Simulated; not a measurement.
# S8Y4Ge2, a composed functional: a self-consistent calculation at fixed positions

Program: an electronic-structure code (development build), plane waves with its own PAW datasets. The cell is a known structure type with other elements put in, at an estimated volume. It was generated, and needn't be a real material.

## Input

Lengths are in Å, energies in eV and positions fractional. Keys for the starting density, mixing and convergence are left out.

```yaml
crystal:
  lattice:
    - [-9.84875, 0.0, 0.0]
    - [0.0, -5.048394, 3.548672]
    - [0.0, 5.048394, 3.548672]
  atoms:
    - { symbol: S, position: [0.4381, 0.1397, 0.5761] }
    - { symbol: S, position: [0.5619, 0.5761, 0.1397] }
    - { symbol: S, position: [0.0619, 0.1397, 0.5761] }
    - { symbol: S, position: [0.9381, 0.5761, 0.1397] }
    - { symbol: "Y", position: [0.75, 0.3625, 0.7417] }
    - { symbol: "Y", position: [0.25, 0.7417, 0.3625] }
    - { symbol: S, position: [0.75, 0.8363, 0.6957] }
    - { symbol: S, position: [0.25, 0.6957, 0.8363] }
    - { symbol: Ge, position: [0.75, 0.7632, 0.3122] }
    - { symbol: Ge, position: [0.25, 0.3122, 0.7632] }
    - { symbol: S, position: [0.75, 0.1121, 0.2645] }
    - { symbol: S, position: [0.25, 0.2645, 0.1121] }
    - { symbol: "Y", position: [0.0, 0.0, 0.0] }
    - { symbol: "Y", position: [0.5, 0.0, 0.0] }
kpoints:
  mp_grid: { grid: [2, 3, 3], shift: [0.5, 0.0, 0.0] }
magnetization:
  spin_polarized: false
scf:
  occupations: { method: fermi_dirac, width: 0.043 }
  lower_state_search: "off"
hamiltonian:
  pseudopotentials: { kind: paw }
  xc: { exchange: rpw86, correlation: lyp }
basis:
  ecutwfc: 420
```

## Result

- Free energy: -31552.5740 eV per cell, -2253.7553 eV per atom (its zero depends on the PAW datasets)
- Energy extrapolated to zero smearing: -31552.5443 eV per cell
- Valence electrons: 120
- k-points at the start of the run: 4
- Spin: not polarised

Electrons near each atom are the smooth valence density's integral over a sphere (radii in Å: S 1.32, Y 1.40, Ge 1.40). The spheres may overlap, only waves up to 11 Å⁻¹ are summed, and the values aren't ionic charges.

| Atom | Electrons |
|---|---|
| S 1 | 5.36 |
| S 2 | 5.36 |
| S 3 | 5.36 |
| S 4 | 5.36 |
| Y 5 | 8.73 |
| Y 6 | 8.73 |
| S 7 | 5.39 |
| S 8 | 5.39 |
| Ge 9 | 13.35 |
| Ge 10 | 13.35 |
| S 11 | 5.44 |
| S 12 | 5.44 |
| Y 13 | 8.70 |
| Y 14 | 8.70 |

Long-wave Fourier components of the smooth valence density, as its integral over the cell times exp(-iG·r), in electrons:

| h k l | d, Å | Re | Im |
|---|---|---|---|
| 0 0 1 | 5.806 | 9.13 | 0.63 |
| 0 1 0 | 5.806 | 9.13 | 0.63 |
| 0 1 -1 | 5.048 | -24.1 | 0.00 |
| 1 0 1 | 5.002 | 14.3 | -3.24 |
| 1 0 -1 | 5.002 | -14.3 | -3.24 |
| 1 1 0 | 5.002 | -14.3 | 3.24 |
| 1 -1 0 | 5.002 | 14.3 | 3.24 |
| 2 0 0 | 4.924 | -28.8 | 0.00 |
| 1 1 -1 | 4.493 | -1.04 | 0.00 |
| 1 -1 1 | 4.493 | 1.04 | 0.00 |
| 2 0 1 | 3.756 | 16.2 | -4.45 |
| 2 0 -1 | 3.756 | 16.2 | 4.45 |
| 2 1 0 | 3.756 | 16.2 | -4.45 |
| 2 -1 0 | 3.756 | 16.2 | 4.45 |

This state isn't known to be the ground state.
